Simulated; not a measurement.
# TaS2Pb, r2SCAN: a self-consistent calculation at fixed positions

Program: an electronic-structure code (development build), plane waves with its own PAW datasets. The cell is a known structure type with other elements put in, at an estimated volume. It was generated, and needn't be a real material.

## Input

Lengths are in Å, energies in eV and positions fractional. Keys for the starting density, mixing and convergence are left out.

```yaml
crystal:
  lattice:
    - [3.284388, 0.0, 0.0]
    - [-1.642194, 2.844366, 0.0]
    - [0.0, 0.0, 8.927043]
  atoms:
    - { symbol: Ta, position: [0.3333, 0.6667, 0.5] }
    - { symbol: S, position: [0.0, 0.0, 0.31] }
    - { symbol: S, position: [0.0, 0.0, 0.69] }
    - { symbol: Pb, position: [0.0, 0.0, 0.0] }
kpoints:
  mp_grid: { grid: [6, 6, 2], shift: [0.0, 0.0, 0.5] }
magnetization:
  spin_polarized: false
scf:
  occupations: { method: fermi_dirac }
  lower_state_search: "off"
hamiltonian:
  pseudopotentials: { kind: paw }
  xc: r2scan
basis:
  ecutwfc: 500
```

## Result

- Free energy: -23680.5070 eV per cell, -5920.1268 eV per atom (its zero depends on the PAW datasets)
- Energy extrapolated to zero smearing: -23680.4781 eV per cell
- Valence electrons: 39
- k-points at the start of the run: 13
- Spin: not polarised

Electrons near each atom are the smooth valence density's integral over a sphere (radii in Å: Ta 1.40, S 1.32, Pb 1.40). The spheres may overlap, only waves up to 11 Å⁻¹ are summed, and the values aren't ionic charges.

| Atom | Electrons |
|---|---|
| Ta 1 | 11.17 |
| S 2 | 5.49 |
| S 3 | 5.49 |
| Pb 4 | 12.02 |

Long-wave Fourier components of the smooth valence density, as the integral over the cell of the density times exp(-iG·r), in electrons:

| h k l | d, Å | Re | Im |
|---|---|---|---|
| 0 0 1 | 8.927 | -3.09 | 0.00 |
| 0 0 2 | 4.463 | 13.4 | 0.00 |
| 0 0 3 | 2.976 | 5.83 | 0.00 |
| 0 1 0 | 2.844 | 8.72 | 5.28 |
| 1 0 0 | 2.844 | 8.72 | -5.28 |
| 1 -1 0 | 2.844 | 8.72 | 5.28 |
| 0 1 1 | 2.710 | 7.94 | -4.94 |
| 0 1 -1 | 2.710 | 7.94 | -4.94 |
| 1 0 1 | 2.710 | 7.94 | 4.94 |
| 1 0 -1 | 2.710 | 7.94 | 4.94 |
| 1 -1 1 | 2.710 | 7.94 | -4.93 |
| 1 -1 -1 | 2.710 | 7.94 | -4.93 |
| 0 1 2 | 2.399 | 0.98 | 4.09 |
| 0 1 -2 | 2.399 | 0.98 | 4.09 |

This state isn't known to be the ground state.
